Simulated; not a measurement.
# Ru4W2, a composed functional: a self-consistent calculation at fixed positions

Program: an electronic-structure code (development build), plane waves with its own PAW datasets. The cell is a known structure type with other elements put in, then strained and with its atoms displaced. It was generated, and needn't be a real material.

## Input

Lengths are in Å, energies in eV and positions fractional. Keys for the starting density, mixing and convergence are left out.

```yaml
crystal:
  lattice:
    - [0.006549, 3.761322, 3.637263]
    - [3.558889, 0.02995, 3.613862]
    - [3.557394, 3.736426, 0.031444]
  atoms:
    - { symbol: Ru, position: [0.648131, 0.629643, 0.587102] }
    - { symbol: Ru, position: [0.11798, 0.659314, 0.591937] }
    - { symbol: Ru, position: [0.609253, 0.623089, 0.13084] }
    - { symbol: Ru, position: [0.642317, 0.103672, 0.608347] }
    - { symbol: W, position: [0.013555, 0.008179, 0.007429] }
    - { symbol: W, position: [0.251077, 0.211661, 0.21521] }
kpoints:
  mp_grid: { grid: [4, 4, 4], shift: [0.0, 0.0, 0.5] }
magnetization:
  spin_polarized: false
scf:
  occupations: { method: fermi_dirac }
  lower_state_search: "off"
hamiltonian:
  pseudopotentials: { kind: paw }
  xc: { exchange: r2scan, correlation: pbe }
basis:
  ecutwfc: 500
```

## Result

- Free energy: -44347.2742 eV per cell, -7391.2124 eV per atom (its zero depends on the PAW datasets)
- Energy extrapolated to zero smearing: -44347.1486 eV per cell
- Valence electrons: 92
- k-points at the start of the run: 32
- Spin: not polarised

Electrons near each atom are the smooth valence density's integral over a sphere (radii in Å: Ru 1.40, W 1.40). The spheres may overlap, only waves up to 11 Å⁻¹ are summed, and the values aren't ionic charges.

| Atom | Electrons |
|---|---|
| Ru 1 | 15.39 |
| Ru 2 | 15.52 |
| Ru 3 | 15.48 |
| Ru 4 | 15.52 |
| W 5 | 12.14 |
| W 6 | 12.17 |

Long-wave Fourier components of the smooth valence density, as its integral over the cell times exp(-iG·r), in electrons:

| h k l | d, Å | Re | Im |
|---|---|---|---|
| 1 1 1 | 4.218 | -10.3 | -11.7 |
| 1 0 0 | 4.207 | -5.61 | 8.11 |
| 0 1 0 | 4.173 | -1.77 | 10.2 |
| 0 0 1 | 4.170 | -9.82 | 1.66 |
| 1 0 1 | 3.734 | -2.43 | -3.48 |
| 1 1 0 | 3.610 | 1.09 | -3.22 |
| 0 1 1 | 3.555 | 0.74 | -4.84 |
| 2 1 1 | 2.615 | 11.2 | 2.66 |
| 1 1 2 | 2.576 | 10.2 | 3.49 |
| 0 1 -1 | 2.576 | 10.9 | -6.13 |
| 1 -1 0 | 2.573 | 12.1 | -2.05 |
| 1 2 1 | 2.536 | 10.1 | -0.80 |
| 1 0 -1 | 2.530 | 10.8 | -6.04 |
| 2 1 2 | 2.245 | 19.1 | -12.5 |

This state isn't known to be the ground state.
